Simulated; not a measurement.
# Te4B2Pb6, r2SCAN: a self-consistent calculation at fixed positions

Program: an electronic-structure code (development build), plane waves with its own PAW datasets. The cell is a known structure type with other elements put in, at an estimated volume. It was generated, and needn't be a real material.

## Input

Lengths are in Å, energies in eV and positions fractional. Keys for the starting density, mixing and convergence are left out.

```yaml
crystal:
  lattice:
    - [4.753761, 4.593664, 0.0]
    - [4.753761, -4.593664, 0.0]
    - [3.376221, 0.0, -8.760151]
  atoms:
    - { symbol: Te, position: [0.0956, 0.6534, 0.6431] }
    - { symbol: Te, position: [0.3466, 0.9044, 0.8569] }
    - { symbol: Te, position: [0.9044, 0.3466, 0.3569] }
    - { symbol: Te, position: [0.6534, 0.0956, 0.1431] }
    - { symbol: B, position: [0.22, 0.78, 0.75] }
    - { symbol: B, position: [0.78, 0.22, 0.25] }
    - { symbol: Pb, position: [0.1523, 0.8477, 0.25] }
    - { symbol: Pb, position: [0.8477, 0.1523, 0.75] }
    - { symbol: Pb, position: [0.346, 0.2414, 0.5181] }
    - { symbol: Pb, position: [0.7586, 0.654, 0.9819] }
    - { symbol: Pb, position: [0.654, 0.7586, 0.4819] }
    - { symbol: Pb, position: [0.2414, 0.346, 0.0181] }
kpoints:
  mp_grid: { grid: [3, 3, 2], shift: [0.0, 0.0, 0.5] }
magnetization:
  spin_polarized: false
scf:
  occupations: { method: fermi_dirac, width: 0.025 }
  lower_state_search: "off"
hamiltonian:
  pseudopotentials: { kind: paw }
  xc: r2scan
basis:
  ecutwfc: 500
```

## Result

- Free energy: -99807.3269 eV per cell, -8317.2772 eV per atom (its zero depends on the PAW datasets)
- Energy extrapolated to zero smearing: -99807.3127 eV per cell
- Valence electrons: 154
- k-points at the start of the run: 6
- Spin: not polarised

Electrons near each atom are the smooth valence density's integral over a sphere (radii in Å: Te 1.40, B 1.15, Pb 1.40). The spheres may overlap, only waves up to 11 Å⁻¹ are summed, and the values aren't ionic charges.

| Atom | Electrons |
|---|---|
| Te 1 | 14.44 |
| Te 2 | 14.44 |
| Te 3 | 14.44 |
| Te 4 | 14.44 |
| B 5 | 3.52 |
| B 6 | 3.52 |
| Pb 7 | 11.89 |
| Pb 8 | 11.89 |
| Pb 9 | 11.87 |
| Pb 10 | 11.87 |
| Pb 11 | 11.87 |
| Pb 12 | 11.87 |

Long-wave Fourier components of the smooth valence density, as its integral over the cell times exp(-iG·r), in electrons:

| h k l | d, Å | Re | Im |
|---|---|---|---|
| 0 1 0 | 6.382 | 9.56 | 0.00 |
| 1 0 0 | 6.382 | 9.56 | 0.00 |
| 0 1 1 | 5.941 | -5.66 | 0.00 |
| 1 0 1 | 5.941 | 5.66 | 0.00 |
| 1 0 -1 | 4.621 | -22.7 | 0.00 |
| 0 1 -1 | 4.621 | 22.7 | 0.00 |
| 1 -1 0 | 4.594 | -24.6 | 0.00 |
| 1 1 0 | 4.436 | -10.2 | 0.00 |
| 0 0 2 | 4.380 | 3.89 | 0.00 |
| 0 1 2 | 4.146 | -25.3 | 0.00 |
| 1 0 2 | 4.146 | -25.3 | 0.00 |
| 1 -1 1 | 4.068 | -1.07 | 0.00 |
| 1 -1 -1 | 4.068 | 1.07 | 0.00 |
| 1 1 2 | 3.895 | -4.85 | 0.00 |

This state isn't known to be the ground state.
